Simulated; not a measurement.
# AlNiO3, LDA with spin-orbit coupling: a self-consistent calculation at fixed positions

Program: an electronic-structure code (development build), plane waves with its own PAW datasets. The cell is a known structure type with other elements put in, at an estimated volume. It was generated, and needn't be a real material.

## Input

Lengths are in Å, energies in eV and positions fractional. Keys for the starting density, mixing and convergence are left out.

```yaml
crystal:
  lattice:
    - [-3.47092302, 0.0, 0.0]
    - [0.0, -2.47000953, 2.47653882]
    - [0.0, 2.47000953, 2.47653882]
  atoms:
    - { symbol: Al, position: [0.0, 0.0, 0.0] }
    - { symbol: Ni, position: [0.5, 0.5169, 0.5169], spin: 2, spin_axis: [0.0, 0.70617, 0.70804] }
    - { symbol: O, position: [0.0, 0.401, 0.401] }
    - { symbol: O, position: [0.5, 0.9926, 0.5046] }
    - { symbol: O, position: [0.5, 0.5046, 0.9926] }
kpoints:
  mp_grid: { grid: [5, 5, 5], shift: [0.5, 0.0, 0.0] }
magnetization:
  noncollinear: true
  spin_orbit: true
scf:
  occupations: { method: fermi_dirac }
hamiltonian:
  pseudopotentials: { kind: paw_fr }
  xc: lda
basis:
  ecutwfc: 420
```

## Result

- Free energy: -7948.3305 eV per cell, -1589.6661 eV per atom (its zero depends on the PAW datasets)
- Energy extrapolated to zero smearing: -7948.3078 eV per cell
- Valence electrons: 39
- k-points at the start of the run: 65
- Spin: spinor wavefunctions, with every site's spin moment under 0.01 μB

Electrons near each atom are the smooth valence density's integral over a sphere (radii in Å: Al 1.40, Ni 1.38, O 0.95). The spheres may overlap, only waves up to 11 Å⁻¹ are summed, and the values aren't ionic charges.

| Atom | Electrons |
|---|---|
| Al 1 | 1.83 |
| Ni 2 | 20.66 |
| O 3 | 5.74 |
| O 4 | 5.82 |
| O 5 | 5.82 |

Long-wave Fourier components of the smooth valence density, as its integral over the cell times exp(-iG·r), in electrons:

| h k l | d, Å | Re | Im |
|---|---|---|---|
| 0 0 1 | 3.498 | -17.5 | -0.95 |
| 0 1 0 | 3.498 | -17.5 | -0.95 |
| 1 0 0 | 3.471 | -18.5 | 0.00 |
| 0 1 1 | 2.477 | 5.45 | 0.90 |
| 0 1 -1 | 2.470 | 8.31 | 0.00 |
| 1 0 1 | 2.464 | 8.95 | -3.85 |
| 1 0 -1 | 2.464 | 8.95 | 3.85 |
| 1 1 0 | 2.464 | 8.95 | -3.85 |
| 1 -1 0 | 2.464 | 8.95 | 3.85 |
| 1 1 1 | 2.016 | -3.36 | 5.20 |
| 1 -1 -1 | 2.016 | -3.36 | -5.20 |
| 1 1 -1 | 2.013 | -1.53 | 0.00 |
| 1 -1 1 | 2.013 | -1.53 | 0.00 |
| 0 0 2 | 1.749 | 14.6 | 0.40 |

This state isn't known to be the ground state.
